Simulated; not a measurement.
# HfOs, PBE: a self-consistent calculation at fixed positions

Program: an electronic-structure code (development build), plane waves with its own PAW datasets. The cell is a known structure type with other elements put in, then strained and with its atoms displaced. It was generated, and needn't be a real material.

## Input

Lengths are in Å, energies in eV and positions fractional. Keys for the starting density, mixing and convergence are left out.

```yaml
crystal:
  lattice:
    - [3.229073, 0.073971, -0.062228]
    - [0.073971, 3.170681, 0.0286]
    - [-0.062228, 0.0286, 3.261286]
  atoms:
    - { symbol: Hf, position: [0.47535, 0.554579, 0.47833] }
    - { symbol: Os, position: [0.970605, 0.986735, 0.045363] }
kpoints:
  mp_grid: { grid: [6, 6, 6], shift: [0.0, 0.0, 0.0] }
magnetization:
  spin_polarized: false
scf:
  occupations: { method: fermi_dirac }
  lower_state_search: "off"
hamiltonian:
  pseudopotentials: { kind: paw }
  xc: pbe
basis:
  ecutwfc: 420
```

## Result

- Free energy: -27106.6098 eV per cell, -13553.3049 eV per atom (its zero depends on the PAW datasets)
- Energy extrapolated to zero smearing: -27106.5969 eV per cell
- Valence electrons: 42
- k-points at the start of the run: 112
- Spin: not polarised

Electrons near each atom are the smooth valence density's integral over a sphere (radii in Å: Hf 1.40, Os 1.40). The spheres may overlap, only waves up to 11 Å⁻¹ are summed, and the values aren't ionic charges.

| Atom | Electrons |
|---|---|
| Hf 1 | 24.43 |
| Os 2 | 15.08 |

Long-wave Fourier components of the smooth valence density, as its integral over the cell times exp(-iG·r), in electrons:

| h k l | d, Å | Re | Im |
|---|---|---|---|
| 0 0 1 | 3.259 | -8.72 | -5.33 |
| 1 0 0 | 3.225 | -8.40 | -1.02 |
| 0 1 0 | 3.168 | -7.42 | 6.93 |
| 1 0 -1 | 2.338 | 20.2 | 3.27 |
| 1 1 0 | 2.314 | 20.2 | -0.91 |
| 0 1 1 | 2.293 | 20.0 | -4.17 |
| 0 1 -1 | 2.250 | 18.0 | -4.07 |
| 1 0 1 | 2.249 | 19.3 | 3.30 |
| 1 -1 0 | 2.209 | 17.9 | 7.04 |
| 1 1 -1 | 1.900 | -6.94 | 6.01 |
| 1 1 1 | 1.875 | -6.76 | 0.50 |
| 1 -1 -1 | 1.863 | -6.35 | -2.29 |
| 1 -1 1 | 1.795 | -4.58 | -6.95 |
| 0 0 2 | 1.629 | 11.4 | 0.72 |

This state isn't known to be the ground state.
